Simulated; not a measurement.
# InP, LDA with spin-orbit coupling: a self-consistent calculation at fixed positions

Program: an electronic-structure code (development build), plane waves with its own PAW datasets. The cell is a known structure type with other elements put in, then strained and with its atoms displaced. It was generated, and needn't be a real material.

## Input

Lengths are in Å, energies in eV and positions fractional. Keys for the starting density, mixing and convergence are left out.

```yaml
crystal:
  lattice:
    - [-0.012597, 2.900046, 2.911747]
    - [2.895073, -0.096829, 2.995979]
    - [2.808333, 2.897538, -0.010089]
  atoms:
    - { symbol: In, position: [0.969653, 0.988171, 0.012954] }
    - { symbol: P, position: [0.239179, 0.264661, 0.25528] }
kpoints:
  mp_grid: { grid: [5, 5, 5], shift: [0.0, 0.0, 0.0] }
magnetization:
  noncollinear: true
  spin_orbit: true
scf:
  occupations: { method: fermi_dirac }
hamiltonian:
  pseudopotentials: { kind: paw_fr }
  xc: lda
basis:
  ecutwfc: 420
```

## Result

- Free energy: -6185.2763 eV per cell, -3092.6382 eV per atom (its zero depends on the PAW datasets)
- Energy extrapolated to zero smearing: -6185.2750 eV per cell
- Valence electrons: 18
- k-points at the start of the run: 63
- Spin: spinor wavefunctions, with every site's spin moment under 0.01 μB

Electrons near each atom are the smooth valence density's integral over a sphere (radii in Å: In 1.40, P 1.39). The spheres may overlap, only waves up to 11 Å⁻¹ are summed, and the values aren't ionic charges.

| Atom | Electrons |
|---|---|
| In 1 | 11.63 |
| P 2 | 4.57 |

Long-wave Fourier components of the smooth valence density, as its integral over the cell times exp(-iG·r), in electrons:

| h k l | d, Å | Re | Im |
|---|---|---|---|
| 0 1 0 | 3.475 | 8.23 | -1.78 |
| 1 0 0 | 3.346 | 8.24 | -0.69 |
| 0 0 1 | 3.338 | 8.13 | -2.90 |
| 1 1 1 | 3.326 | 8.18 | 3.69 |
| 1 1 0 | 2.957 | 5.45 | 1.98 |
| 1 0 1 | 2.945 | 5.66 | 0.75 |
| 0 1 1 | 2.856 | 5.65 | 0.14 |
| 0 1 -1 | 2.120 | 5.55 | 0.78 |
| 1 -1 0 | 2.086 | 5.40 | 0.65 |
| 1 2 1 | 2.080 | 5.27 | 1.24 |
| 2 1 1 | 2.055 | 4.96 | 1.82 |
| 1 0 -1 | 2.030 | 4.99 | 1.34 |
| 1 1 2 | 2.017 | 5.11 | 0.47 |
| 1 2 0 | 1.811 | 3.79 | 1.41 |

This state isn't known to be the ground state.
